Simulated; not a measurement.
# Ba2Pd2Y2H6, PBE: a self-consistent calculation at fixed positions

Program: an electronic-structure code (development build), plane waves with its own PAW datasets. The cell is a slab in vacuum. It was generated, and needn't be a real material.

## Input

Lengths are in Å, energies in eV and positions fractional. Keys for the starting density, mixing and convergence are left out.

```yaml
crystal:
  lattice:
    - [6.296428, 0.0, 0.0]
    - [3.260331, -8.441285, 0.0]
    - [0.0, 0.0, 12.381883]
  atoms:
    - { symbol: Ba, position: [0.830696, 0.033808, 0.236286] }
    - { symbol: Ba, position: [0.556416, 0.591956, 0.27618] }
    - { symbol: Pd, position: [0.422173, 0.882088, 0.107779] }
    - { symbol: Pd, position: [0.694121, 0.320126, 0.059694] }
    - { symbol: "Y", position: [0.203336, 0.303414, 0.251486] }
    - { symbol: "Y", position: [0.073787, 0.611623, 0.087067] }
    - { symbol: H, position: [0.202914, 0.803555, 0.058581] }
    - { symbol: H, position: [0.418323, 0.395516, 0.119626] }
    - { symbol: H, position: [0.331931, 0.034241, 0.23634] }
    - { symbol: H, position: [0.924414, 0.393547, 0.109256] }
    - { symbol: H, position: [0.731681, 0.819583, 0.055027] }
    - { symbol: H, position: [0.063609, 0.582388, 0.269544] }
kpoints:
  mp_grid: { grid: [3, 2, 1], shift: [0.0, 0.0, 0.0] }
magnetization:
  spin_polarized: false
scf:
  occupations: { method: fermi_dirac }
  lower_state_search: "off"
hamiltonian:
  pseudopotentials: { kind: paw }
  xc: pbe
basis:
  ecutwfc: 420
```

## Result

- Free energy: -33636.0571 eV per cell, -2803.0048 eV per atom (its zero depends on the PAW datasets)
- Energy extrapolated to zero smearing: -33635.9224 eV per cell
- Valence electrons: 84
- k-points at the start of the run: 4
- Spin: not polarised

Electrons near each atom are the smooth valence density's integral over a sphere (radii in Å: Ba 1.40, Pd 1.40, Y 1.40, H 0.66). The spheres may overlap, only waves up to 11 Å⁻¹ are summed, and the values aren't ionic charges.

| Atom | Electrons |
|---|---|
| Ba 1 | 7.31 |
| Ba 2 | 7.32 |
| Pd 3 | 17.11 |
| Pd 4 | 17.14 |
| Y 5 | 8.77 |
| Y 6 | 8.77 |
| H 7 | 0.63 |
| H 8 | 0.64 |
| H 9 | 0.60 |
| H 10 | 0.61 |
| H 11 | 0.61 |
| H 12 | 0.61 |

Long-wave Fourier components of the smooth valence density, as its integral over the cell times exp(-iG·r), in electrons:

| h k l | d, Å | Re | Im |
|---|---|---|---|
| 0 0 1 | 12.382 | 41.5 | -55.4 |
| 0 1 0 | 8.441 | -4.78 | -3.28 |
| 0 1 1 | 6.975 | -2.82 | 1.26 |
| 0 1 -1 | 6.975 | 0.06 | -1.29 |
| 0 0 2 | 6.191 | -4.13 | -36.7 |
| 1 1 0 | 5.925 | 6.40 | -8.42 |
| 1 0 0 | 5.873 | -12.2 | 2.97 |
| 1 1 1 | 5.345 | 1.98 | -4.80 |
| 1 1 -1 | 5.345 | 13.0 | -5.41 |
| 1 0 1 | 5.307 | -10.4 | 11.9 |
| 1 0 -1 | 5.307 | -6.16 | -1.86 |
| 0 1 2 | 4.992 | 0.86 | -2.55 |
| 0 1 -2 | 4.992 | -7.19 | 4.07 |
| 1 1 2 | 4.280 | 3.56 | -3.33 |

This state isn't known to be the ground state.
